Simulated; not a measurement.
# VF3K, revPBE0: a self-consistent calculation at fixed positions

Program: an electronic-structure code (development build), plane waves with its own PAW datasets. The cell is strained, with displaced atoms. It was generated, and needn't be a real material.

## Input

Lengths are in Å, energies in eV and positions fractional. Keys for the starting density, mixing and convergence are left out.

```yaml
crystal:
  lattice:
    - [4.075523, 0.037874, 0.10527]
    - [0.037874, 4.162541, -0.06511]
    - [0.10527, -0.06511, 3.960134]
  atoms:
    - { symbol: V, position: [0.539646, 0.475977, 0.501671], spin: 2.0 }
    - { symbol: F, position: [0.491507, 0.521601, 0.95356] }
    - { symbol: F, position: [0.985554, 0.505639, 0.490665] }
    - { symbol: F, position: [0.487866, 0.006324, 0.483036] }
    - { symbol: K, position: [0.042622, 0.984332, 0.002612] }
kpoints:
  mp_grid: { grid: [3, 3, 3], shift: [0, 0, 0] }
magnetization:
  spin_polarized: true
scf:
  occupations: { method: gaussian, width: 0.0287 }
hamiltonian:
  pseudopotentials: { kind: paw }
  xc: revpbe0
basis:
  ecutwfc: 420
```

## Result

The hybrid ran on the mesh above. Its free energy and density were then corrected to a 5×4×5 mesh, by adding the change that a revPBE run showed between the two meshes.

- Free energy: -6888.7764 eV per cell, -1377.7553 eV per atom (its zero depends on the PAW datasets)
- Valence electrons: 43
- k-points at the start of the run: 14
- Spin: collinear
- Total spin moment of the cell: about 3.0 μB

Electrons near each atom are the smooth valence density's integral over a sphere (radii in Å: V 1.40, F 0.96, K 1.40). The spheres may overlap, only waves up to 11 Å⁻¹ are summed, and the values aren't ionic charges. The spin moments are the program's own, from other spheres that don't overlap.

| Atom | Electrons | Spin moment, μB |
|---|---|---|
| V 1 | 13.05 | 1.99 |
| F 2 | 6.85 | 0.04 |
| F 3 | 6.84 | 0.04 |
| F 4 | 6.80 | 0.02 |
| K 5 | 7.86 | 0.00 |

Long-wave Fourier components of the smooth valence density, as its integral over the cell times exp(-iG·r), in electrons:

| h k l | d, Å | Re | Im |
|---|---|---|---|
| 0 1 0 | 4.160 | -9.76 | -0.06 |
| 1 0 0 | 4.071 | -9.78 | 0.53 |
| 0 0 1 | 3.954 | -10.0 | 0.75 |
| 1 1 0 | 2.939 | 7.68 | -2.61 |
| 1 0 1 | 2.914 | 7.53 | -5.20 |
| 0 1 -1 | 2.914 | 8.10 | 4.48 |
| 1 -1 0 | 2.881 | 6.63 | -5.26 |
| 0 1 1 | 2.820 | 7.47 | 0.47 |
| 1 0 -1 | 2.764 | 7.12 | -2.14 |
| 1 -1 1 | 2.398 | 10.8 | 5.57 |
| 1 1 1 | 2.376 | 10.9 | 2.27 |
| 1 1 -1 | 2.342 | 10.6 | -2.04 |
| 1 -1 -1 | 2.265 | 10.8 | 1.24 |
| 0 2 0 | 2.080 | 21.4 | 0.68 |

This state isn't known to be the ground state. A hybrid can settle in a wrong state on a partly filled d or f shell, so these values are doubtful.
